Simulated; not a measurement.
# Si2LaGe2, a composed functional with spin-orbit coupling: a self-consistent calculation at fixed positions

Program: an electronic-structure code (development build), plane waves with its own PAW datasets. The cell is a known structure type with other elements put in, at an estimated volume. It was generated, and needn't be a real material.

## Input

Lengths are in Å, energies in eV and positions fractional. Keys for the starting density, mixing and convergence are left out.

```yaml
crystal:
  lattice:
    - [0.0, 4.216999, 0.0]
    - [4.216999, 0.0, 0.0]
    - [2.1085, 2.1085, -5.068397]
  atoms:
    - { symbol: Si, position: [0.376, 0.376, 0.248] }
    - { symbol: Si, position: [0.624, 0.624, 0.752] }
    - { symbol: La, position: [0.0, 0.0, 0.0] }
    - { symbol: Ge, position: [0.75, 0.25, 0.5] }
    - { symbol: Ge, position: [0.25, 0.75, 0.5] }
kpoints:
  mp_grid: { grid: [3, 3, 2], shift: [0, 0, 0] }
magnetization:
  noncollinear: true
  spin_orbit: true
scf:
  occupations: { method: fermi_dirac }
hamiltonian:
  pseudopotentials: { kind: paw_fr }
  xc:
    exchange: pbe
    correlation: pbe
    exx: { coeff: 0.126, omega: 0.106 }
basis:
  ecutwfc: 420
```

## Result

The hybrid ran on the mesh above. Its free energy and density were then corrected to a 5×5×4 mesh, by adding the change that a PBE run showed between the two meshes.

- Free energy: -16116.7246 eV per cell, -3223.3449 eV per atom (its zero depends on the PAW datasets)
- Valence electrons: 47
- k-points at the start of the run: 8
- Spin: spinor wavefunctions, with every site's spin moment under 0.01 μB

Electrons near each atom are the smooth valence density's integral over a sphere (radii in Å: Si 1.40, La 1.40, Ge 1.40). The spheres may overlap, only waves up to 11 Å⁻¹ are summed, and the values aren't ionic charges.

| Atom | Electrons |
|---|---|
| Si 1 | 3.68 |
| Si 2 | 3.68 |
| La 3 | 8.22 |
| Ge 4 | 13.28 |
| Ge 5 | 13.28 |

Long-wave Fourier components of the smooth valence density, as its integral over the cell times exp(-iG·r), in electrons:

| h k l | d, Å | Re | Im |
|---|---|---|---|
| 0 0 1 | 5.068 | -16.6 | 0.00 |
| 0 1 0 | 3.893 | 3.06 | 0.00 |
| 0 1 1 | 3.893 | 3.06 | 0.00 |
| 1 0 0 | 3.893 | 3.06 | 0.00 |
| 1 0 1 | 3.893 | 3.06 | 0.00 |
| 1 1 1 | 2.982 | -13.3 | 0.00 |
| 1 -1 0 | 2.982 | -13.3 | 0.00 |
| 0 1 2 | 2.637 | 4.02 | 0.00 |
| 0 1 -1 | 2.637 | 4.04 | 0.00 |
| 1 0 2 | 2.637 | 4.02 | 0.00 |
| 1 0 -1 | 2.637 | 4.04 | 0.00 |
| 1 1 0 | 2.570 | 20.5 | 0.00 |
| 1 1 2 | 2.570 | 20.5 | 0.00 |
| 1 -1 1 | 2.570 | 20.5 | 0.00 |

This state isn't known to be the ground state.
